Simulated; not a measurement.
# HfGa3, PBE: a self-consistent calculation at fixed positions

Program: an electronic-structure code (development build), plane waves with its own PAW datasets. The cell is strained, with displaced atoms. It was generated, and needn't be a real material.

## Input

Lengths are in Å, energies in eV and positions fractional. Keys for the starting density, mixing and convergence are left out.

```yaml
crystal:
  lattice:
    - [-0.04957, 3.742807, -0.022624]
    - [3.700506, -0.04957, 0.056992]
    - [1.759151, 1.872945, -4.407845]
  atoms:
    - { symbol: Hf, position: [0.013603, 0.957471, 0.059486] }
    - { symbol: Ga, position: [0.483629, 0.492674, 0.976541] }
    - { symbol: Ga, position: [0.802174, 0.294118, 0.427733] }
    - { symbol: Ga, position: [0.254381, 0.819483, 0.465277] }
kpoints:
  mp_grid: { grid: [5, 5, 4], shift: [0.0, 0.0, 0.0] }
magnetization:
  spin_polarized: false
scf:
  occupations: { method: fermi_dirac }
  lower_state_search: "off"
hamiltonian:
  pseudopotentials: { kind: paw }
  xc: pbe
basis:
  ecutwfc: 420
```

## Result

- Free energy: -27069.3633 eV per cell, -6767.3408 eV per atom (its zero depends on the PAW datasets)
- Energy extrapolated to zero smearing: -27069.3388 eV per cell
- Valence electrons: 65
- k-points at the start of the run: 51
- Spin: not polarised

Electrons near each atom are the smooth valence density's integral over a sphere (radii in Å: Hf 1.40, Ga 1.40). The spheres may overlap, only waves up to 11 Å⁻¹ are summed, and the values aren't ionic charges.

| Atom | Electrons |
|---|---|
| Hf 1 | 24.54 |
| Ga 2 | 12.49 |
| Ga 3 | 12.59 |
| Ga 4 | 12.46 |

Long-wave Fourier components of the smooth valence density, as its integral over the cell times exp(-iG·r), in electrons:

| h k l | d, Å | Re | Im |
|---|---|---|---|
| 0 0 1 | 4.423 | 10.2 | -13.3 |
| 1 0 1 | 3.460 | 6.94 | -11.0 |
| 0 1 0 | 3.449 | 10.0 | 4.08 |
| 1 0 0 | 3.432 | 12.1 | -3.13 |
| 0 1 1 | 3.376 | 5.37 | -3.81 |
| 1 -1 0 | 2.666 | 7.22 | -8.02 |
| 1 1 1 | 2.596 | 6.96 | 2.73 |
| 0 1 -1 | 2.340 | 4.12 | 8.93 |
| 1 0 2 | 2.329 | 1.17 | -14.2 |
| 1 -1 1 | 2.314 | 31.4 | -0.24 |
| 1 0 -1 | 2.303 | 2.21 | 6.36 |
| 0 1 2 | 2.272 | 9.57 | -7.49 |
| 1 -1 -1 | 2.254 | 35.3 | -2.59 |
| 1 1 0 | 2.252 | 33.9 | -4.06 |

This state isn't known to be the ground state.
